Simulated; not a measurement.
# Al10Si2, r2SCAN: a self-consistent calculation at fixed positions

Program: an electronic-structure code (development build), plane waves with its own PAW datasets. The cell is a known structure type with other elements put in, then strained and with its atoms displaced. It was generated, and needn't be a real material.

## Input

Lengths are in Å, energies in eV and positions fractional. Keys for the starting density, mixing and convergence are left out.

```yaml
crystal:
  lattice:
    - [4.945383, 0.019511, -0.037729]
    - [-2.455794, 4.299155, 0.057751]
    - [-0.068053, 0.080992, 8.991581]
  atoms:
    - { symbol: Al, position: [0.340905, 0.340328, 0.255267] }
    - { symbol: Al, position: [0.936976, 0.322034, 0.715472] }
    - { symbol: Al, position: [0.700959, 0.016892, 0.233327] }
    - { symbol: Al, position: [0.709582, 0.68336, 0.760391] }
    - { symbol: Al, position: [0.99076, 0.692536, 0.258458] }
    - { symbol: Al, position: [0.34981, 0.005975, 0.722064] }
    - { symbol: Al, position: [0.988327, 0.958913, 0.991251] }
    - { symbol: Al, position: [0.986217, 0.969194, 0.48309] }
    - { symbol: Si, position: [0.353255, 0.650273, 0.501233] }
    - { symbol: Si, position: [0.629645, 0.337135, 0.008201] }
    - { symbol: Al, position: [0.339858, 0.633129, 0.973067] }
    - { symbol: Al, position: [0.697131, 0.284302, 0.525923] }
kpoints:
  mp_grid: { grid: [4, 4, 2], shift: [0.5, 0.0, 0.0] }
magnetization:
  spin_polarized: false
scf:
  occupations: { method: fermi_dirac }
  lower_state_search: "off"
hamiltonian:
  pseudopotentials: { kind: paw }
  xc: r2scan
basis:
  ecutwfc: 500
```

## Result

- Free energy: -6677.2068 eV per cell, -556.4339 eV per atom (its zero depends on the PAW datasets)
- Energy extrapolated to zero smearing: -6677.1215 eV per cell
- Valence electrons: 38
- k-points at the start of the run: 16
- Spin: not polarised

Electrons near each atom are the smooth valence density's integral over a sphere (radii in Å: Al 1.40, Si 1.40). The spheres may overlap, only waves up to 11 Å⁻¹ are summed, and the values aren't ionic charges.

| Atom | Electrons |
|---|---|
| Al 1 | 2.14 |
| Al 2 | 2.51 |
| Al 3 | 2.15 |
| Al 4 | 2.29 |
| Al 5 | 2.19 |
| Al 6 | 2.28 |
| Al 7 | 2.18 |
| Al 8 | 2.28 |
| Si 9 | 3.28 |
| Si 10 | 3.32 |
| Al 11 | 2.11 |
| Al 12 | 2.54 |

Long-wave Fourier components of the smooth valence density, as its integral over the cell times exp(-iG·r), in electrons:

| h k l | d, Å | Re | Im |
|---|---|---|---|
| 0 0 1 | 8.990 | -0.80 | 0.49 |
| 0 0 2 | 4.495 | 1.68 | -0.81 |
| 0 1 0 | 4.308 | -0.54 | 0.13 |
| 1 0 0 | 4.304 | -0.88 | 1.30 |
| 1 -1 0 | 4.274 | -0.08 | -0.33 |
| 0 1 1 | 3.913 | -0.40 | -0.98 |
| 1 -1 -1 | 3.894 | 0.94 | -0.88 |
| 1 0 -1 | 3.888 | -0.22 | 1.42 |
| 1 0 1 | 3.875 | -1.05 | 0.85 |
| 0 1 -1 | 3.858 | -0.37 | -0.68 |
| 1 -1 1 | 3.827 | 1.19 | -2.87 |
| 0 1 2 | 3.139 | -1.82 | -0.09 |
| 1 -1 -2 | 3.132 | 0.02 | -0.59 |
| 1 0 -2 | 3.115 | -1.46 | -0.57 |

This state isn't known to be the ground state.
